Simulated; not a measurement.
# AuB, r2SCAN: a self-consistent calculation at fixed positions

Program: an electronic-structure code (development build), plane waves with its own PAW datasets. The cell is a known structure type with other elements put in, at an estimated volume, with no exact symmetry. It was generated, and needn't be a real material.

## Input

Lengths are in Å, energies in eV and positions fractional. Keys for the starting density, mixing and convergence are left out.

```yaml
crystal:
  lattice:
    - [2.90481021, -0.00172318, -0.00151752]
    - [-0.00172318, 2.90572272, 2.596e-05]
    - [-0.00151752, 2.596e-05, 2.90838337]
  atoms:
    - { symbol: Au, position: [0.033104, 0.025797, 0.025547] }
    - { symbol: B, position: [0.489488, 0.468083, 0.454505] }
kpoints:
  mp_grid: { grid: [6, 6, 6], shift: [0.0, 0.0, 0.0] }
magnetization:
  spin_polarized: false
scf:
  occupations: { method: fermi_dirac }
  lower_state_search: "off"
hamiltonian:
  pseudopotentials: { kind: paw }
  xc: r2scan
basis:
  ecutwfc: 500
```

## Result

- Free energy: -13317.2189 eV per cell, -6658.6094 eV per atom (its zero depends on the PAW datasets)
- Energy extrapolated to zero smearing: -13317.2035 eV per cell
- Valence electrons: 22
- k-points at the start of the run: 112
- Spin: not polarised

Electrons near each atom are the smooth valence density's integral over a sphere (radii in Å: Au 1.40, B 1.15). The spheres may overlap, only waves up to 11 Å⁻¹ are summed, and the values aren't ionic charges.

| Atom | Electrons |
|---|---|
| Au 1 | 18.07 |
| B 2 | 2.51 |

Long-wave Fourier components of the smooth valence density, as its integral over the cell times exp(-iG·r), in electrons:

| h k l | d, Å | Re | Im |
|---|---|---|---|
| 0 0 1 | 2.908 | 10.0 | -2.18 |
| 0 1 0 | 2.906 | 10.0 | -2.09 |
| 1 0 0 | 2.905 | 9.90 | -2.44 |
| 1 0 -1 | 2.056 | 7.80 | -0.44 |
| 0 1 1 | 2.056 | 7.36 | -2.17 |
| 0 1 -1 | 2.056 | 7.81 | -0.05 |
| 1 -1 0 | 2.056 | 7.80 | -0.39 |
| 1 0 1 | 2.054 | 7.26 | -2.54 |
| 1 1 0 | 2.053 | 7.26 | -2.58 |
| 1 -1 -1 | 1.679 | 4.86 | 0.62 |
| 1 -1 1 | 1.678 | 4.77 | -1.04 |
| 1 1 -1 | 1.678 | 4.76 | -1.04 |
| 1 1 1 | 1.677 | 4.23 | -2.57 |
| 0 0 2 | 1.454 | 3.26 | -1.08 |

This state isn't known to be the ground state.
